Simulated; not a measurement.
# BaIn4Ir2, r2SCAN: a self-consistent calculation at fixed positions

Program: an electronic-structure code (development build), plane waves with its own PAW datasets. The cell is a crystal's, with a point defect. It was generated, and needn't be a real material.

## Input

Lengths are in Å, energies in eV and positions fractional. Keys for the starting density, mixing and convergence are left out.

```yaml
crystal:
  lattice:
    - [4.512555, 0.017442, -0.061584]
    - [2.233628, -5.822994, 0.110644]
    - [0.111972, 0.198032, -8.257276]
  atoms:
    - { symbol: Ba, position: [0.986614, 0.113938, 0.241487] }
    - { symbol: In, position: [0.331091, 0.326684, 0.957755] }
    - { symbol: In, position: [0.639608, 0.669209, 0.445223] }
    - { symbol: In, position: [0.66258, 0.652447, 0.041475] }
    - { symbol: In, position: [0.27919, 0.354349, 0.543984] }
    - { symbol: Ir, position: [0.743972, 0.454968, 0.74669] }
    - { symbol: Ir, position: [0.188487, 0.582075, 0.256512] }
kpoints:
  mp_grid: { grid: [4, 3, 3], shift: [0.5, 0.0, 0.0] }
magnetization:
  spin_polarized: false
scf:
  occupations: { method: methfessel_paxton, width: 0.167 }
  lower_state_search: "off"
hamiltonian:
  pseudopotentials: { kind: paw }
  xc: r2scan
basis:
  ecutwfc: 500
```

## Result

- Free energy: -52308.9444 eV per cell, -7472.7063 eV per atom (its zero depends on the PAW datasets)
- Energy extrapolated to zero smearing: -52308.9428 eV per cell
- Valence electrons: 96
- k-points at the start of the run: 18
- Spin: not polarised

Electrons near each atom are the smooth valence density's integral over a sphere (radii in Å: Ba 1.40, In 1.40, Ir 1.40). The spheres may overlap, only waves up to 11 Å⁻¹ are summed, and the values aren't ionic charges.

| Atom | Electrons |
|---|---|
| Ba 1 | 7.40 |
| In 2 | 11.43 |
| In 3 | 11.47 |
| In 4 | 11.49 |
| In 5 | 11.46 |
| Ir 6 | 15.81 |
| Ir 7 | 15.97 |

Long-wave Fourier components of the smooth valence density, as its integral over the cell times exp(-iG·r), in electrons:

| h k l | d, Å | Re | Im |
|---|---|---|---|
| 0 0 1 | 8.248 | -0.20 | -8.99 |
| 0 1 0 | 5.827 | -44.9 | -1.33 |
| 0 1 -1 | 4.870 | -14.9 | 3.88 |
| 0 1 1 | 4.655 | 17.5 | -7.04 |
| 1 0 0 | 4.217 | -7.68 | -0.88 |
| 1 1 0 | 4.197 | -8.73 | -5.22 |
| 0 0 2 | 4.124 | 0.68 | 1.08 |
| 1 0 1 | 3.821 | -16.0 | -6.26 |
| 1 1 1 | 3.753 | 12.5 | -2.13 |
| 1 1 -1 | 3.729 | -11.2 | 2.75 |
| 1 0 -1 | 3.691 | 12.3 | 10.1 |
| 0 1 -2 | 3.445 | 4.20 | 0.01 |
| 0 1 2 | 3.292 | 0.46 | -0.44 |
| 1 0 2 | 3.013 | -18.2 | -5.27 |

This state isn't known to be the ground state.
